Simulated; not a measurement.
# Y2Cl2Fe2O8, a composed functional: a self-consistent calculation at fixed positions

Program: an electronic-structure code (development build), plane waves with its own PAW datasets. The cell is a known structure type with other elements put in, then strained and with its atoms displaced. It was generated, and needn't be a real material.

## Input

Lengths are in Å, energies in eV and positions fractional. Keys for the starting density, mixing and convergence are left out.

```yaml
crystal:
  lattice:
    - [4.888956, 3.400066, -0.003484]
    - [4.851995, -3.347804, -0.027464]
    - [1.938585, -0.011375, -6.303965]
  atoms:
    - { symbol: "Y", position: [0.225023, 0.217023, 0.891386] }
    - { symbol: "Y", position: [0.779445, 0.781148, 0.110176] }
    - { symbol: Cl, position: [0.007549, 0.010235, 0.245509] }
    - { symbol: Cl, position: [0.990674, 0.986819, 0.758061] }
    - { symbol: Fe, position: [0.367559, 0.357006, 0.271703] }
    - { symbol: Fe, position: [0.639881, 0.633191, 0.732977] }
    - { symbol: O, position: [0.296371, 0.296577, 0.531121] }
    - { symbol: O, position: [0.703876, 0.700131, 0.465768] }
    - { symbol: O, position: [0.456984, 0.45622, 0.796188] }
    - { symbol: O, position: [0.549107, 0.538512, 0.201314] }
    - { symbol: O, position: [0.508305, 0.897408, 0.847138] }
    - { symbol: O, position: [0.114782, 0.491747, 0.151881] }
    - { symbol: O, position: [0.495976, 0.108851, 0.153567] }
    - { symbol: O, position: [0.890564, 0.514496, 0.846216] }
kpoints:
  mp_grid: { grid: [4, 4, 3], shift: [0.0, 0.5, 0.5] }
magnetization:
  spin_polarized: false
scf:
  occupations: { method: fermi_dirac }
  lower_state_search: "off"
hamiltonian:
  pseudopotentials: { kind: paw }
  xc: { exchange: { rpbe: 0.44, slater: 0.56 }, correlation: pbesol }
basis:
  ecutwfc: 420
```

## Result

- Free energy: -23006.5240 eV per cell, -1643.3231 eV per atom (its zero depends on the PAW datasets)
- Energy extrapolated to zero smearing: -23006.3388 eV per cell
- Valence electrons: 116
- k-points at the start of the run: 24
- Spin: not polarised

Electrons near each atom are the smooth valence density's integral over a sphere (radii in Å: Y 1.40, Cl 1.28, Fe 1.40, O 0.95). The spheres may overlap, only waves up to 11 Å⁻¹ are summed, and the values aren't ionic charges.

| Atom | Electrons |
|---|---|
| Y 1 | 9.20 |
| Y 2 | 9.21 |
| Cl 3 | 6.23 |
| Cl 4 | 6.23 |
| Fe 5 | 18.39 |
| Fe 6 | 18.17 |
| O 7 | 5.60 |
| O 8 | 5.56 |
| O 9 | 5.60 |
| O 10 | 5.58 |
| O 11 | 5.66 |
| O 12 | 5.65 |
| O 13 | 5.70 |
| O 14 | 5.67 |

Long-wave Fourier components of the smooth valence density, as its integral over the cell times exp(-iG·r), in electrons:

| h k l | d, Å | Re | Im |
|---|---|---|---|
| 0 0 1 | 6.298 | 15.8 | -0.08 |
| 1 0 0 | 5.494 | -20.3 | 0.67 |
| 0 1 0 | 5.430 | -19.5 | -0.57 |
| 1 1 0 | 4.651 | -24.5 | 0.72 |
| 1 0 1 | 4.539 | -9.01 | 0.59 |
| 0 1 1 | 4.533 | -9.27 | -0.06 |
| 1 1 1 | 4.421 | 23.4 | 0.02 |
| 1 0 -1 | 3.831 | 14.7 | -0.12 |
| 0 1 -1 | 3.790 | 15.9 | 0.80 |
| 1 -1 0 | 3.374 | 48.4 | -2.04 |
| 1 1 -1 | 3.302 | -34.3 | 0.15 |
| 0 0 2 | 3.149 | -32.9 | 0.83 |
| 1 1 2 | 3.064 | -6.09 | -0.66 |
| 1 -1 -1 | 2.983 | -7.85 | 0.08 |

This state isn't known to be the ground state.
